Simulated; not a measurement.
# Sb2Te2Ce2, PBE0: a self-consistent calculation at fixed positions

Program: an electronic-structure code (development build), plane waves with its own PAW datasets. The cell is a known structure type with other elements put in, at an estimated volume. It was generated, and needn't be a real material.

## Input

Lengths are in Å, energies in eV and positions fractional. Keys for the starting density, mixing and convergence are left out.

```yaml
crystal:
  lattice:
    - [4.507476, 0.0, 0.0]
    - [0.0, 4.507476, 0.0]
    - [0.0, 0.0, 9.45333]
  atoms:
    - { symbol: Sb, position: [0.0, 0.0, 0.0] }
    - { symbol: Sb, position: [0.5, 0.5, 0.0] }
    - { symbol: Te, position: [0.0, 0.5, 0.6289] }
    - { symbol: Te, position: [0.5, 0.0, 0.3711] }
    - { symbol: Ce, position: [0.0, 0.5, 0.2685] }
    - { symbol: Ce, position: [0.5, 0.0, 0.7315] }
kpoints:
  mp_grid: { grid: [3, 3, 1], shift: [0, 0, 0] }
magnetization:
  spin_polarized: false
scf:
  occupations: { method: fermi_dirac }
hamiltonian:
  pseudopotentials: { kind: paw }
  xc: pbe0
basis:
  ecutwfc: 420
```

## Result

The hybrid ran on the mesh above. Its free energy and density were then corrected to a 4×4×2 mesh, by adding the change that a PBE run showed between the two meshes.

- Free energy: -40104.3162 eV per cell, -6684.0527 eV per atom (its zero depends on the PAW datasets)
- Valence electrons: 86
- Spin: not polarised

Electrons near each atom are the smooth valence density's integral over a sphere (radii in Å: Sb 1.40, Te 1.40, Ce 1.40). The spheres may overlap, only waves up to 11 Å⁻¹ are summed, and the values aren't ionic charges.

| Atom | Electrons |
|---|---|
| Sb 1 | 13.06 |
| Sb 2 | 13.04 |
| Te 3 | 14.16 |
| Te 4 | 14.16 |
| Ce 5 | 9.13 |
| Ce 6 | 9.13 |

Long-wave Fourier components of the smooth valence density, as its integral over the cell times exp(-iG·r), in electrons:

| h k l | d, Å | Re | Im |
|---|---|---|---|
| 0 0 1 | 9.453 | 4.91 | 0.00 |
| 0 0 2 | 4.727 | 7.30 | 0.00 |
| 0 1 0 | 4.508 | 0.02 | 0.00 |
| 1 0 0 | 4.508 | 0.02 | 0.00 |
| 0 1 1 | 4.069 | 0.01 | -3.72 |
| 0 1 -1 | 4.069 | 0.01 | 3.72 |
| 1 0 1 | 4.069 | 0.01 | 3.72 |
| 1 0 -1 | 4.069 | 0.01 | -3.72 |
| 0 1 2 | 3.262 | 0.00 | 17.9 |
| 0 1 -2 | 3.262 | 0.00 | -17.9 |
| 1 0 2 | 3.262 | 0.00 | -17.9 |
| 1 0 -2 | 3.262 | 0.00 | 17.9 |
| 1 1 0 | 3.187 | -11.0 | 0.00 |
| 1 -1 0 | 3.187 | -11.0 | 0.00 |

This state isn't known to be the ground state.
